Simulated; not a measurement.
# CaBr6Pd, r2SCAN: a self-consistent calculation at fixed positions

Program: an electronic-structure code (development build), plane waves with its own PAW datasets. The cell is a known structure type with other elements put in, at an estimated volume. It was generated, and needn't be a real material.

## Input

Lengths are in Å, energies in eV and positions fractional. Keys for the starting density, mixing and convergence are left out.

```yaml
crystal:
  lattice:
    - [3.341707, 5.788005, 0.0]
    - [-3.341707, 5.788005, 0.0]
    - [-3.341707, 1.929331, 6.262746]
  atoms:
    - { symbol: Ca, position: [0.5, 0.0, 0.5] }
    - { symbol: Br, position: [0.249, 0.846, 0.79] }
    - { symbol: Br, position: [0.905, 0.459, 0.79] }
    - { symbol: Br, position: [0.636, 0.115, 0.79] }
    - { symbol: Br, position: [0.751, 0.154, 0.21] }
    - { symbol: Br, position: [0.095, 0.541, 0.21] }
    - { symbol: Br, position: [0.364, 0.885, 0.21] }
    - { symbol: Pd, position: [0.0, 0.0, 0.0] }
kpoints:
  mp_grid: { grid: [3, 4, 3], shift: [0.5, 0.5, 0.0] }
magnetization:
  spin_polarized: false
scf:
  occupations: { method: fermi_dirac }
  lower_state_search: "off"
hamiltonian:
  pseudopotentials: { kind: paw }
  xc: r2scan
basis:
  ecutwfc: 500
```

## Result

- Free energy: -25571.7883 eV per cell, -3196.4735 eV per atom (its zero depends on the PAW datasets)
- Energy extrapolated to zero smearing: -25571.7847 eV per cell
- Valence electrons: 70
- k-points at the start of the run: 18
- Spin: not polarised

Electrons near each atom are the smooth valence density's integral over a sphere (radii in Å: Ca 1.40, Br 1.40, Pd 1.40). The spheres may overlap, only waves up to 11 Å⁻¹ are summed, and the values aren't ionic charges.

| Atom | Electrons |
|---|---|
| Ca 1 | 8.39 |
| Br 2 | 6.11 |
| Br 3 | 6.11 |
| Br 4 | 6.11 |
| Br 5 | 6.11 |
| Br 6 | 6.11 |
| Br 7 | 6.11 |
| Pd 8 | 17.43 |

Long-wave Fourier components of the smooth valence density, as its integral over the cell times exp(-iG·r), in electrons:

| h k l | d, Å | Re | Im |
|---|---|---|---|
| 0 0 1 | 6.263 | 16.3 | 0.00 |
| 0 1 1 | 5.532 | 9.46 | 0.00 |
| 1 1 0 | 5.532 | 9.46 | 0.00 |
| 1 0 0 | 5.532 | 9.46 | 0.00 |
| 0 1 0 | 4.928 | 25.8 | 0.00 |
| 1 0 -1 | 4.928 | 25.8 | 0.00 |
| 1 1 1 | 4.928 | 25.8 | 0.00 |
| 0 1 2 | 3.647 | 17.2 | 0.00 |
| 1 1 -1 | 3.647 | 17.2 | 0.00 |
| 1 0 1 | 3.647 | 17.2 | 0.00 |
| 1 2 1 | 3.342 | 8.73 | 0.00 |
| 1 -1 -1 | 3.342 | 8.73 | 0.00 |
| 2 1 0 | 3.342 | 8.73 | 0.00 |
| 1 0 -2 | 3.152 | 6.02 | 0.00 |

This state isn't known to be the ground state.
